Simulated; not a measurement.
# P4Al2LiDy, a composed functional +U: a self-consistent calculation at fixed positions

Program: an electronic-structure code (development build), plane waves with its own PAW datasets. The cell is a crystal's, with a point defect. It was generated, and needn't be a real material.

## Input

Lengths are in Å, energies in eV and positions fractional. Keys for the starting density, mixing and convergence are left out.

```yaml
crystal:
  lattice:
    - [0.000672, 5.871772, -0.000397]
    - [5.877052, 0.000672, 0.001819]
    - [2.937188, 2.936588, -5.401848]
  atoms:
    - { symbol: P, position: [0.375599, 0.358124, 0.751069] }
    - { symbol: P, position: [0.65727, 0.12912, 0.248445] }
    - { symbol: P, position: [0.877186, 0.885318, 0.743021] }
    - { symbol: P, position: [0.110504, 0.642112, 0.229979] }
    - { symbol: Al, position: [0.98693, 0.999554, 0.003237] }
    - { symbol: Al, position: [0.748678, 0.258319, 0.499336] }
    - { symbol: Li, position: [0.505635, 0.505887, 0.989599] }
    - { symbol: Dy, position: [0.242148, 0.746507, 0.505054] }
kpoints:
  mp_grid: { grid: [4, 4, 4], shift: [0.0, 0.0, 0.0] }
magnetization:
  spin_polarized: false
scf:
  occupations: { method: fermi_dirac }
hamiltonian:
  pseudopotentials: { kind: paw }
  xc:
    exchange: { pbe: { weight: 1.0, kappa: 0.557, mu: 0.1648 } }
    correlation: lyp
  hubbard:
    projectors: all-electron-ortho-atomic
    sites: [{ species: Dy, l: f, u_eff: 5.99 }]
basis:
  ecutwfc: 420
```

## Result

- Free energy: -14759.2225 eV per cell, -1844.9028 eV per atom (its zero depends on the PAW datasets)
- Energy extrapolated to zero smearing: -14759.0657 eV per cell
- Valence electrons: 49
- k-points at the start of the run: 36
- Spin: not polarised

Electrons near each atom are the smooth valence density's integral over a sphere (radii in Å: P 1.39, Al 1.40, Li 1.40, Dy 1.40). The spheres may overlap, only waves up to 11 Å⁻¹ are summed, and the values aren't ionic charges.

| Atom | Electrons |
|---|---|
| P 1 | 4.54 |
| P 2 | 4.55 |
| P 3 | 4.56 |
| P 4 | 4.53 |
| Al 5 | 2.25 |
| Al 6 | 2.17 |
| Li 7 | 2.77 |
| Dy 8 | 18.16 |

Eigenvalues of the Hubbard occupation matrices (for one spin):

- Dy 8 4f: 0.00 0.01 0.84 0.99 0.99 1.00 1.00

Long-wave Fourier components of the smooth valence density, as its integral over the cell times exp(-iG·r), in electrons:

| h k l | d, Å | Re | Im |
|---|---|---|---|
| 0 0 1 | 5.403 | -14.0 | 0.67 |
| 0 1 0 | 5.164 | -0.50 | 14.8 |
| 0 1 1 | 5.161 | -0.62 | -14.6 |
| 1 0 1 | 5.160 | -0.04 | 13.8 |
| 1 0 0 | 5.159 | 0.88 | -14.0 |
| 1 1 1 | 4.154 | -13.1 | -1.01 |
| 1 -1 0 | 4.153 | -13.0 | -0.65 |
| 1 1 0 | 3.294 | 17.3 | 9.68 |
| 1 -1 1 | 3.294 | 16.5 | 8.88 |
| 1 1 2 | 3.293 | 17.1 | -8.56 |
| 1 -1 -1 | 3.292 | 16.3 | -8.05 |
| 0 1 -1 | 3.072 | -1.14 | -12.2 |
| 1 0 2 | 3.070 | -2.06 | -13.5 |
| 0 1 2 | 3.070 | -0.75 | 12.5 |

This state isn't known to be the ground state.
